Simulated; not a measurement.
# LaCsGa2O7, PBE: a self-consistent calculation at fixed positions

Program: an electronic-structure code (development build), plane waves with its own PAW datasets. The cell is a known structure type with other elements put in, at an estimated volume. It was generated, and needn't be a real material.

## Input

Lengths are in Å, energies in eV and positions fractional. Keys for the starting density, mixing and convergence are left out.

```yaml
crystal:
  lattice:
    - [3.997413, 0.0, 0.0]
    - [0.0, 3.997413, 0.0]
    - [0.0, 0.0, 11.415335]
  atoms:
    - { symbol: La, position: [0.0, 0.0, 0.0] }
    - { symbol: Cs, position: [0.0, 0.0, 0.5] }
    - { symbol: Ga, position: [0.5, 0.5, 0.20139] }
    - { symbol: Ga, position: [0.5, 0.5, 0.79861] }
    - { symbol: O, position: [0.0, 0.5, 0.1634] }
    - { symbol: O, position: [0.5, 0.0, 0.1634] }
    - { symbol: O, position: [0.0, 0.5, 0.8366] }
    - { symbol: O, position: [0.5, 0.0, 0.8366] }
    - { symbol: O, position: [0.5, 0.5, 0.3569] }
    - { symbol: O, position: [0.5, 0.5, 0.6431] }
    - { symbol: O, position: [0.5, 0.5, 0.0] }
kpoints:
  mp_grid: { grid: [5, 5, 2], shift: [0.5, 0.5, 0.5] }
magnetization:
  spin_polarized: false
scf:
  occupations: { method: fermi_dirac, width: 0.0998 }
  lower_state_search: "off"
hamiltonian:
  pseudopotentials: { kind: paw }
  xc: pbe
basis:
  ecutwfc: 420
```

## Result

- Free energy: -23456.6438 eV per cell, -2132.4222 eV per atom (its zero depends on the PAW datasets)
- Energy extrapolated to zero smearing: -23456.3409 eV per cell
- Valence electrons: 88
- k-points at the start of the run: 6
- Spin: not polarised

Electrons near each atom are the smooth valence density's integral over a sphere (radii in Å: La 1.40, Cs 1.40, Ga 1.40, O 0.95). The spheres may overlap, only waves up to 11 Å⁻¹ are summed, and the values aren't ionic charges.

| Atom | Electrons |
|---|---|
| La 1 | 8.07 |
| Cs 2 | 6.70 |
| Ga 3 | 12.76 |
| Ga 4 | 12.76 |
| O 5 | 5.54 |
| O 6 | 5.54 |
| O 7 | 5.54 |
| O 8 | 5.54 |
| O 9 | 5.48 |
| O 10 | 5.48 |
| O 11 | 5.45 |

Long-wave Fourier components of the smooth valence density, as its integral over the cell times exp(-iG·r), in electrons:

| h k l | d, Å | Re | Im |
|---|---|---|---|
| 0 0 1 | 11.415 | 20.1 | 0.00 |
| 0 0 2 | 5.708 | -11.7 | 0.00 |
| 0 1 0 | 3.997 | -25.2 | 0.00 |
| 1 0 0 | 3.997 | -25.2 | 0.00 |
| 0 0 3 | 3.805 | -20.6 | 0.00 |
| 0 1 1 | 3.773 | -3.52 | 0.00 |
| 0 1 -1 | 3.773 | -3.52 | 0.00 |
| 1 0 1 | 3.773 | -3.52 | 0.00 |
| 1 0 -1 | 3.773 | -3.52 | 0.00 |
| 0 1 2 | 3.274 | 20.8 | 0.00 |
| 0 1 -2 | 3.274 | 20.8 | 0.00 |
| 1 0 2 | 3.274 | 20.8 | 0.00 |
| 1 0 -2 | 3.274 | 20.8 | 0.00 |
| 0 0 4 | 2.854 | -0.91 | 0.00 |

This state isn't known to be the ground state.
